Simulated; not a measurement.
# Sb8Mg8Cu8Zn, r2SCAN: a self-consistent calculation at fixed positions

Program: an electronic-structure code (development build), plane waves with its own PAW datasets. The cell is a crystal's, with a point defect. It was generated, and needn't be a real material.

## Input

Lengths are in Å, energies in eV and positions fractional. Keys for the starting density, mixing and convergence are left out.

```yaml
crystal:
  lattice:
    - [0.239986, 6.448029, 6.300439]
    - [6.442582, 0.079895, 6.46053]
    - [6.202879, 0.160375, -6.220827]
  atoms:
    - { symbol: Sb, position: [0.995691, 0.001771, 0.999606] }
    - { symbol: Sb, position: [0.997566, 0.501004, 0.005973] }
    - { symbol: Sb, position: [0.507523, 0.993947, 0.007296] }
    - { symbol: Sb, position: [0.002874, 0.992019, 0.505962] }
    - { symbol: Sb, position: [0.496152, 0.500787, 0.995134] }
    - { symbol: Sb, position: [0.002645, 0.498266, 0.50379] }
    - { symbol: Sb, position: [0.500389, 0.999213, 0.501948] }
    - { symbol: Sb, position: [0.496973, 0.505557, 0.504247] }
    - { symbol: Mg, position: [0.497028, 0.255362, 0.249683] }
    - { symbol: Mg, position: [0.502824, 0.742095, 0.252537] }
    - { symbol: Mg, position: [0.997187, 0.252365, 0.253631] }
    - { symbol: Mg, position: [0.499026, 0.248448, 0.746636] }
    - { symbol: Mg, position: [0.001175, 0.746102, 0.245936] }
    - { symbol: Mg, position: [0.497398, 0.750291, 0.746431] }
    - { symbol: Mg, position: [0.002958, 0.249383, 0.758569] }
    - { symbol: Mg, position: [0.99041, 0.753429, 0.741925] }
    - { symbol: Cu, position: [0.250851, 0.125019, 0.12752] }
    - { symbol: Cu, position: [0.247244, 0.629284, 0.128125] }
    - { symbol: Cu, position: [0.751157, 0.123546, 0.127973] }
    - { symbol: Cu, position: [0.249185, 0.128213, 0.62656] }
    - { symbol: Cu, position: [0.745199, 0.629434, 0.12349] }
    - { symbol: Cu, position: [0.257597, 0.618536, 0.626635] }
    - { symbol: Cu, position: [0.750058, 0.124152, 0.618061] }
    - { symbol: Cu, position: [0.745689, 0.625151, 0.626271] }
    - { symbol: Zn, position: [0.813726, 0.842294, 0.407925] }
kpoints:
  mp_grid: { grid: [3, 3, 3], shift: [0.0, 0.5, 0.0] }
magnetization:
  spin_polarized: false
scf:
  occupations: { method: fermi_dirac }
  lower_state_search: "off"
hamiltonian:
  pseudopotentials: { kind: paw }
  xc: r2scan
basis:
  ecutwfc: 500
```

## Result

- Free energy: -123784.3768 eV per cell, -4951.3751 eV per atom (its zero depends on the PAW datasets)
- Energy extrapolated to zero smearing: -123784.3020 eV per cell
- Valence electrons: 364
- k-points at the start of the run: 14
- Spin: not polarised

Electrons near each atom are the smooth valence density's integral over a sphere (radii in Å: Sb 1.40, Mg 1.40, Cu 1.40, Zn 1.40). The spheres may overlap, only waves up to 11 Å⁻¹ are summed, and the values aren't ionic charges.

| Atom | Electrons |
|---|---|
| Sb 1 | 13.14 |
| Sb 2 | 13.16 |
| Sb 3 | 13.16 |
| Sb 4 | 13.22 |
| Sb 5 | 13.14 |
| Sb 6 | 13.22 |
| Sb 7 | 13.16 |
| Sb 8 | 13.18 |
| Mg 9 | 8.83 |
| Mg 10 | 8.84 |
| Mg 11 | 8.79 |
| Mg 12 | 8.81 |
| Mg 13 | 8.94 |
| Mg 14 | 8.83 |
| Mg 15 | 8.79 |
| Mg 16 | 8.92 |
| Cu 17 | 18.50 |
| Cu 18 | 18.52 |
| Cu 19 | 18.52 |
| Cu 20 | 18.52 |
| Cu 21 | 18.56 |
| Cu 22 | 18.59 |
| Cu 23 | 18.54 |
| Cu 24 | 18.54 |
| Zn 25 | 11.53 |

Long-wave Fourier components of the smooth valence density, as its integral over the cell times exp(-iG·r), in electrons:

| h k l | d, Å | Re | Im |
|---|---|---|---|
| 1 1 0 | 7.524 | -6.19 | 9.82 |
| 0 1 0 | 7.401 | 5.46 | 11.0 |
| 0 0 1 | 7.395 | -10.5 | -6.24 |
| 1 0 -1 | 7.153 | -8.21 | -4.29 |
| 1 0 0 | 6.484 | 2.84 | 10.5 |
| 1 1 -1 | 6.337 | -1.47 | -12.1 |
| 0 1 1 | 6.316 | 0.71 | -11.2 |
| 1 1 1 | 4.613 | 9.38 | -4.39 |
| 0 1 -1 | 4.563 | -9.25 | -2.77 |
| 1 2 0 | 4.561 | -10.2 | 2.38 |
| 2 1 -1 | 4.502 | 9.35 | -4.56 |
| 1 -1 -1 | 4.441 | -9.20 | 0.15 |
| 1 0 -2 | 4.390 | 10.0 | 1.93 |
| 1 0 1 | 3.934 | 3.19 | -9.26 |

This state isn't known to be the ground state.
